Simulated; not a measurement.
# PbTiO3, a composed functional: a self-consistent calculation at fixed positions

Program: an electronic-structure code (development build), plane waves with its own PAW datasets. The cell matches entry 1011028 of the Crystallography Open Database, at 0.976 times its volume per atom.

## Input

Lengths are in Å, energies in eV and positions fractional. Keys for the starting density, mixing and convergence are left out.

```yaml
crystal:
  lattice:
    - [3.96718334, 0.0, 0.0]
    - [0.0, 4.17645226, 0.0]
    - [0.0, 0.0, 3.84320886]
  atoms:
    - { symbol: Pb, position: [0.0, 0.0, 0.0] }
    - { symbol: Ti, position: [0.5, 0.5, 0.5] }
    - { symbol: O, position: [0.5, 0.5, 0.0] }
    - { symbol: O, position: [0.5, 0.0, 0.5] }
    - { symbol: O, position: [0.0, 0.5, 0.5] }
kpoints:
  mp_grid: { grid: [5, 4, 5], shift: [0.5, 0.5, 0.0] }
magnetization:
  spin_polarized: false
scf:
  occupations: { method: methfessel_paxton, width: 0.1636 }
  lower_state_search: "off"
hamiltonian:
  pseudopotentials: { kind: paw }
  xc:
    exchange: { pbe: { weight: 1.0, kappa: 1.137, mu: 0.1767 } }
    correlation: lda
basis:
  ecutwfc: 420
```

## Result

- Free energy: -16169.4466 eV per cell, -3233.8893 eV per atom (its zero depends on the PAW datasets)
- Energy extrapolated to zero smearing: -16169.4466 eV per cell
- Valence electrons: 44
- k-points at the start of the run: 18
- Spin: not polarised

Electrons near each atom are the smooth valence density's integral over a sphere (radii in Å: Pb 1.40, Ti 1.40, O 0.95). The spheres may overlap, only waves up to 11 Å⁻¹ are summed, and the values aren't ionic charges.

| Atom | Electrons |
|---|---|
| Pb 1 | 11.78 |
| Ti 2 | 11.72 |
| O 3 | 5.75 |
| O 4 | 5.66 |
| O 5 | 5.71 |

Long-wave Fourier components of the smooth valence density, as the integral over the cell of the density times exp(-iG·r), in electrons:

| h k l | d, Å | Re | Im |
|---|---|---|---|
| 0 1 0 | 4.176 | -4.39 | 0.00 |
| 1 0 0 | 3.967 | -4.39 | 0.00 |
| 0 0 1 | 3.843 | -4.38 | 0.00 |
| 1 1 0 | 2.876 | 9.64 | 0.00 |
| 1 -1 0 | 2.876 | 9.64 | 0.00 |
| 0 1 1 | 2.828 | 9.47 | 0.00 |
| 0 1 -1 | 2.828 | 9.47 | 0.00 |
| 1 0 1 | 2.760 | 9.22 | 0.00 |
| 1 0 -1 | 2.760 | 9.22 | 0.00 |
| 1 1 1 | 2.303 | 10.7 | 0.00 |
| 1 1 -1 | 2.303 | 10.7 | 0.00 |
| 1 -1 1 | 2.303 | 10.7 | 0.00 |
| 1 -1 -1 | 2.303 | 10.7 | 0.00 |
| 0 2 0 | 2.088 | 19.5 | 0.00 |

This state isn't known to be the ground state.
